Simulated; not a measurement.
# SrVO3, a composed functional: a self-consistent calculation at fixed positions

Program: an electronic-structure code (development build), plane waves with its own PAW datasets. The cell matches entry 1512117 of the Crystallography Open Database, at 0.984 times its volume per atom.

## Input

Lengths are in Å, energies in eV and positions fractional. Keys for the starting density, mixing and convergence are left out.

```yaml
crystal:
  lattice:
    - [3.820549, 0.0, 0.0]
    - [0.0, 3.820549, 0.0]
    - [0.0, 0.0, 3.820549]
  atoms:
    - { symbol: Sr, position: [0.5, 0.5, 0.5], spin: 0.0 }
    - { symbol: V, position: [0.0, 0.0, 0.0], spin: 2.0 }
    - { symbol: O, position: [0.5, 0.0, 0.0], spin: 0.0 }
    - { symbol: O, position: [0.0, 0.5, 0.0], spin: 0.0 }
    - { symbol: O, position: [0.0, 0.0, 0.5], spin: 0.0 }
kpoints:
  mp_grid: { grid: [5, 5, 5], shift: [0, 0, 0] }
magnetization:
  spin_polarized: true
scf:
  occupations: { method: fermi_dirac }
hamiltonian:
  pseudopotentials: { kind: paw }
  xc: { exchange: pbe, correlation: pbe, exx: { coeff: 0.367 } }
basis:
  ecutwfc: 420
```

## Result

- Free energy: -8167.2893 eV per cell, -1633.4579 eV per atom (its zero depends on the PAW datasets)
- Energy extrapolated to zero smearing: -8167.2893 eV per cell
- Valence electrons: 41
- k-points at the start of the run: 10
- Spin: collinear
- Total spin moment of the cell: about 1.0 μB

Electrons near each atom are the smooth valence density's integral over a sphere (radii in Å: Sr 1.40, V 1.40, O 0.95). The spheres may overlap, only waves up to 11 Å⁻¹ are summed, and the values aren't ionic charges. The spin moments are the program's own, from other spheres that don't overlap.

| Atom | Electrons | Spin moment, μB |
|---|---|---|
| Sr 1 | 8.07 | 0.00 |
| V 2 | 13.48 | 0.80 |
| O 3 | 5.82 | 0.01 |
| O 4 | 5.82 | 0.01 |
| O 5 | 5.82 | 0.01 |

Long-wave Fourier components of the smooth valence density, as its integral over the cell times exp(-iG·r), in electrons:

| h k l | d, Å | Re | Im |
|---|---|---|---|
| 0 0 1 | 3.821 | 8.55 | 0.00 |
| 0 1 0 | 3.821 | 8.55 | 0.00 |
| 1 0 0 | 3.821 | 8.55 | 0.00 |
| 0 1 1 | 2.701 | 7.32 | 0.00 |
| 0 1 -1 | 2.701 | 7.21 | 0.00 |
| 1 0 1 | 2.701 | 7.21 | 0.00 |
| 1 0 -1 | 2.701 | 7.32 | 0.00 |
| 1 1 0 | 2.701 | 7.32 | 0.00 |
| 1 -1 0 | 2.701 | 7.21 | 0.00 |
| 1 1 1 | 2.206 | -7.06 | 0.00 |
| 1 1 -1 | 2.206 | -7.06 | 0.00 |
| 1 -1 1 | 2.206 | -7.17 | 0.00 |
| 1 -1 -1 | 2.206 | -7.06 | 0.00 |
| 0 0 2 | 1.910 | 15.9 | 0.00 |

This state isn't known to be the ground state.
